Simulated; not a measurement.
# Na2Cr2Se4, PBEsol +U: a self-consistent calculation at fixed positions

Program: an electronic-structure code (development build), plane waves with its own PAW datasets. The cell matches entry 9012110 of the Crystallography Open Database, at 0.988 times its volume per atom.

## Input

Lengths are in Å, energies in eV and positions fractional. Keys for the starting density, mixing and convergence are left out.

```yaml
crystal:
  lattice:
    - [3.71676031, 2.14586817, 13.43516787]
    - [-1.85838015, 1.07293409, 6.71758393]
    - [0.0, -2.14586817, 6.71758393]
  atoms:
    - { symbol: Na, position: [0.25, 0.5, 0.5] }
    - { symbol: Na, position: [0.75, 0.5, 0.5] }
    - { symbol: Cr, position: [0.0, 0.0, 0.0] }
    - { symbol: Cr, position: [0.5, 0.0, 0.0] }
    - { symbol: Se, position: [0.13275, 0.2655, 0.2655] }
    - { symbol: Se, position: [0.63275, 0.2655, 0.2655] }
    - { symbol: Se, position: [0.36725, 0.7345, 0.7345] }
    - { symbol: Se, position: [0.86725, 0.7345, 0.7345] }
kpoints:
  mp_grid: { grid: [3, 6, 6], shift: [0.0, 0.5, 0.5] }
magnetization:
  spin_polarized: true
scf:
  occupations: { method: fermi_dirac }
hamiltonian:
  pseudopotentials: { kind: paw }
  xc: pbesol
  hubbard: { projectors: atomic, sites: [{ species: Cr, l: d, u_eff: 3.8 }] }
basis:
  ecutwfc: 420
```

## Result

- Free energy: -31348.1394 eV per cell, -3918.5174 eV per atom (its zero depends on the PAW datasets)
- Energy extrapolated to zero smearing: -31348.1340 eV per cell
- Valence electrons: 110
- k-points at the start of the run: 33
- Spin: collinear
- Total spin moment of the cell: about 6.0 μB

Electrons near each atom are the smooth valence density's integral over a sphere (radii in Å: Na 1.40, Cr 1.40, Se 1.40). The spheres may overlap, only waves up to 11 Å⁻¹ are summed, and the values aren't ionic charges. The spin moments are the program's own, from other spheres that don't overlap.

| Atom | Electrons | Spin moment, μB |
|---|---|---|
| Na 1 | 8.29 | -0.01 |
| Na 2 | 8.29 | -0.01 |
| Cr 3 | 13.31 | 3.18 |
| Cr 4 | 13.31 | 3.18 |
| Se 5 | 15.12 | -0.20 |
| Se 6 | 15.12 | -0.20 |
| Se 7 | 15.12 | -0.20 |
| Se 8 | 15.12 | -0.20 |

Long-wave Fourier components of the smooth valence density, as its integral over the cell times exp(-iG·r), in electrons:

| h k l | d, Å | Re | Im |
|---|---|---|---|
| 2 1 1 | 6.718 | 25.8 | 0.00 |
| 4 2 2 | 3.359 | -5.18 | 0.00 |
| 2 0 0 | 3.179 | 1.44 | 0.00 |
| 0 1 0 | 3.179 | 1.44 | 0.00 |
| 0 0 1 | 3.179 | 1.44 | 0.00 |
| 0 1 1 | 3.066 | -11.1 | 0.00 |
| 2 1 0 | 3.066 | -11.1 | 0.00 |
| 2 0 1 | 3.066 | -11.1 | 0.00 |
| 4 1 1 | 2.712 | 67.8 | 0.00 |
| 2 2 1 | 2.712 | 67.8 | 0.00 |
| 2 1 2 | 2.712 | 67.8 | 0.00 |
| 2 2 2 | 2.515 | -13.7 | 0.00 |
| 4 2 1 | 2.515 | -13.7 | 0.00 |
| 4 1 2 | 2.515 | -13.7 | 0.00 |

This state isn't known to be the ground state.
